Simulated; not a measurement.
# Sn8O24Ba8, PBE +U: a self-consistent calculation at fixed positions

Program: an electronic-structure code (development build), plane waves with its own PAW datasets. The cell is a crystal's, with a point defect. It was generated, and needn't be a real material.

## Input

Lengths are in Å, energies in eV and positions fractional. Keys for the starting density, mixing and convergence are left out.

```yaml
crystal:
  lattice:
    - [8.27437269, 0.0, 0.0]
    - [0.0, 8.27437269, 0.0]
    - [0.0, 0.0, 8.27437269]
  atoms:
    - { symbol: Sn, position: [0.0, 0.0, 0.0] }
    - { symbol: Sn, position: [0.0, 0.0, 0.5] }
    - { symbol: Sn, position: [0.0, 0.5, 0.0] }
    - { symbol: Sn, position: [0.0, 0.5, 0.5] }
    - { symbol: Sn, position: [0.5, 0.0, 0.0] }
    - { symbol: Sn, position: [0.5, 0.0, 0.5] }
    - { symbol: Sn, position: [0.5, 0.5, 0.015233512] }
    - { symbol: Sn, position: [0.5, 0.5, 0.484766488] }
    - { symbol: O, position: [0.25, 0.0, 0.0] }
    - { symbol: O, position: [0.25, 0.0, 0.5] }
    - { symbol: O, position: [0.25, 0.5, 0.0] }
    - { symbol: O, position: [0.25, 0.5, 0.5] }
    - { symbol: O, position: [0.75, 0.0, 0.0] }
    - { symbol: O, position: [0.75, 0.0, 0.5] }
    - { symbol: O, position: [0.75, 0.5, 0.0] }
    - { symbol: O, position: [0.75, 0.5, 0.5] }
    - { symbol: O, position: [0.0, 0.25, 0.0] }
    - { symbol: O, position: [0.0, 0.25, 0.5] }
    - { symbol: O, position: [0.0, 0.75, 0.0] }
    - { symbol: O, position: [0.0, 0.75, 0.5] }
    - { symbol: O, position: [0.5, 0.25, 0.0] }
    - { symbol: O, position: [0.5, 0.25, 0.5] }
    - { symbol: O, position: [0.5, 0.75, 0.0] }
    - { symbol: O, position: [0.5, 0.75, 0.5] }
    - { symbol: O, position: [0.0, 0.0, 0.25] }
    - { symbol: O, position: [0.0, 0.0, 0.75] }
    - { symbol: O, position: [0.0, 0.5, 0.25] }
    - { symbol: O, position: [0.0, 0.5, 0.75] }
    - { symbol: O, position: [0.5, 0.0, 0.25] }
    - { symbol: O, position: [0.5, 0.0, 0.75] }
    - { symbol: O, position: [0.5, 0.5, 0.25] }
    - { symbol: O, position: [0.5, 0.5, 0.75] }
    - { symbol: Ba, position: [0.25, 0.25, 0.25] }
    - { symbol: Ba, position: [0.25, 0.25, 0.75] }
    - { symbol: Ba, position: [0.25, 0.75, 0.25] }
    - { symbol: Ba, position: [0.25, 0.75, 0.75] }
    - { symbol: Ba, position: [0.75, 0.25, 0.25] }
    - { symbol: Ba, position: [0.75, 0.25, 0.75] }
    - { symbol: Ba, position: [0.75, 0.75, 0.25] }
    - { symbol: Ba, position: [0.75, 0.75, 0.75] }
kpoints:
  mp_grid: { grid: [2, 2, 2], shift: [0.0, 0.0, 0.0] }
magnetization:
  spin_polarized: true
  initial_magnetization: 1.0
scf:
  occupations: { method: fermi_dirac, width: 0.0661 }
hamiltonian:
  pseudopotentials: { kind: paw }
  xc: pbe
  hubbard:
    projectors: all-electron-ortho-atomic
    sites: [{ species: O, l: p, u_eff: 8.55 }]
basis:
  ecutwfc: 420
total_charge: 1
```

## Result

- Free energy: -109383.5857 eV per cell, -2734.5896 eV per atom (its zero depends on the PAW datasets)
- Energy extrapolated to zero smearing: -109383.5857 eV per cell
- Valence electrons: 335
- k-points at the start of the run: 8 (the crystal's symmetry wasn't imposed)
- Spin: collinear

Electrons near each atom are the smooth valence density's integral over a sphere (radii in Å: Sn 1.40, O 0.95, Ba 1.40). The spheres may overlap, only waves up to 11 Å⁻¹ are summed, and the values aren't ionic charges. The spin moments are the program's own, from other spheres that don't overlap.

| Atom | Electrons | Spin moment, μB |
|---|---|---|
| Sn 1 | 12.55 | 0.00 |
| Sn 2 | 12.55 | 0.00 |
| Sn 3 | 12.55 | 0.00 |
| Sn 4 | 12.55 | 0.00 |
| Sn 5 | 12.55 | 0.00 |
| Sn 6 | 12.55 | 0.00 |
| Sn 7 | 12.62 | 0.00 |
| Sn 8 | 12.62 | 0.00 |
| O 9 | 5.82 | 0.00 |
| O 10 | 5.82 | 0.00 |
| O 11 | 5.82 | 0.00 |
| O 12 | 5.82 | 0.00 |
| O 13 | 5.82 | 0.00 |
| O 14 | 5.82 | 0.00 |
| O 15 | 5.82 | 0.00 |
| O 16 | 5.82 | 0.00 |
| O 17 | 5.82 | 0.00 |
| O 18 | 5.82 | 0.00 |
| O 19 | 5.82 | 0.00 |
| O 20 | 5.82 | 0.00 |
| O 21 | 5.82 | 0.00 |
| O 22 | 5.82 | 0.00 |
| O 23 | 5.82 | 0.00 |
| O 24 | 5.82 | 0.00 |
| O 25 | 5.82 | 0.00 |
| O 26 | 5.82 | 0.00 |
| O 27 | 5.82 | 0.00 |
| O 28 | 5.82 | 0.00 |
| O 29 | 5.82 | 0.00 |
| O 30 | 5.82 | 0.00 |
| O 31 | 5.93 | 0.00 |
| O 32 | 5.51 | -0.84 |
| Ba 33 | 7.35 | 0.00 |
| Ba 34 | 7.34 | -0.01 |
| Ba 35 | 7.35 | 0.00 |
| Ba 36 | 7.34 | 0.00 |
| Ba 37 | 7.35 | 0.00 |
| Ba 38 | 7.34 | 0.00 |
| Ba 39 | 7.35 | 0.00 |
| Ba 40 | 7.34 | -0.01 |

Long-wave Fourier components of the smooth valence density, as its integral over the cell times exp(-iG·r), in electrons:

| h k l | d, Å | Re | Im |
|---|---|---|---|
| 0 0 1 | 8.274 | 0.00 | -2.59 |
| 0 1 0 | 8.274 | 0.30 | 0.00 |
| 1 0 0 | 8.274 | 0.30 | 0.00 |
| 0 1 1 | 5.851 | 0.00 | 2.43 |
| 0 1 -1 | 5.851 | 0.00 | -2.43 |
| 1 0 1 | 5.851 | 0.00 | 2.43 |
| 1 0 -1 | 5.851 | 0.00 | -2.43 |
| 1 1 0 | 5.851 | -0.29 | 0.00 |
| 1 -1 0 | 5.851 | -0.37 | 0.00 |
| 1 1 1 | 4.777 | 0.00 | -2.25 |
| 1 1 -1 | 4.777 | 0.00 | 2.25 |
| 1 -1 1 | 4.777 | 0.00 | -2.35 |
| 1 -1 -1 | 4.777 | 0.00 | 2.35 |
| 0 0 2 | 4.137 | 78.6 | 0.00 |

This state isn't known to be the ground state.
